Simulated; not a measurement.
# Ir4Th2, r2SCANh: a self-consistent calculation at fixed positions

Program: an electronic-structure code (development build), plane waves with its own PAW datasets. The cell matches entry 1538761 of the Crystallography Open Database, at 0.971 times its volume per atom.

## Input

Lengths are in Å, energies in eV and positions fractional. Keys for the starting density, mixing and convergence are left out.

```yaml
crystal:
  lattice:
    - [0.0, 3.78320538, 3.78320538]
    - [3.78320538, 0.0, 3.78320538]
    - [3.78320538, 3.78320538, 0.0]
  atoms:
    - { symbol: Ir, position: [0.625, 0.625, 0.625], spin: 1.0 }
    - { symbol: Ir, position: [0.125, 0.625, 0.625], spin: 1.0 }
    - { symbol: Ir, position: [0.625, 0.625, 0.125], spin: 1.0 }
    - { symbol: Ir, position: [0.625, 0.125, 0.625], spin: 1.0 }
    - { symbol: Th, position: [0.0, 0.0, 0.0] }
    - { symbol: Th, position: [0.25, 0.25, 0.25] }
kpoints:
  mp_grid: { grid: [3, 3, 3], shift: [0, 0, 0] }
magnetization:
  spin_polarized: true
scf:
  occupations: { method: fermi_dirac, width: 0.0523 }
hamiltonian:
  pseudopotentials: { kind: paw }
  xc: r2scanh
basis:
  ecutwfc: 500
```

## Result

The hybrid ran on the mesh above. Its free energy and density were then corrected to a 4×4×4 mesh, by adding the change that an r2SCAN run showed between the two meshes.

- Free energy: -74280.1453 eV per cell, -12380.0242 eV per atom (its zero depends on the PAW datasets)
- Valence electrons: 92
- k-points at the start of the run: 4
- Spin: collinear
- Total spin moment of the cell: about 0.5 μB

Electrons near each atom are the smooth valence density's integral over a sphere (radii in Å: Ir 1.40, Th 1.40). The spheres may overlap, only waves up to 11 Å⁻¹ are summed, and the values aren't ionic charges. The spin moments are the program's own, from other spheres that don't overlap.

| Atom | Electrons | Spin moment, μB |
|---|---|---|
| Ir 1 | 16.31 | 0.12 |
| Ir 2 | 16.31 | 0.12 |
| Ir 3 | 16.31 | 0.12 |
| Ir 4 | 16.31 | 0.12 |
| Th 5 | 8.69 | 0.00 |
| Th 6 | 8.69 | 0.00 |

Long-wave Fourier components of the smooth valence density, as its integral over the cell times exp(-iG·r), in electrons:

| h k l | d, Å | Re | Im |
|---|---|---|---|
| 0 0 1 | 4.369 | -11.8 | 11.8 |
| 0 1 0 | 4.369 | -11.8 | 11.8 |
| 1 0 0 | 4.369 | -11.8 | 11.8 |
| 1 1 1 | 4.369 | -11.8 | -11.8 |
| 0 1 -1 | 2.675 | 5.61 | 0.00 |
| 1 0 -1 | 2.675 | 5.61 | 0.00 |
| 1 1 2 | 2.675 | 5.61 | 0.00 |
| 1 2 1 | 2.675 | 5.61 | 0.00 |
| 1 -1 0 | 2.675 | 5.61 | 0.00 |
| 2 1 1 | 2.675 | 5.61 | 0.00 |
| 1 1 -1 | 2.281 | 11.9 | -11.9 |
| 1 2 0 | 2.281 | 11.9 | 11.9 |
| 2 1 0 | 2.281 | 11.9 | 11.9 |
| 2 2 1 | 2.281 | 11.9 | -11.9 |

This state isn't known to be the ground state.
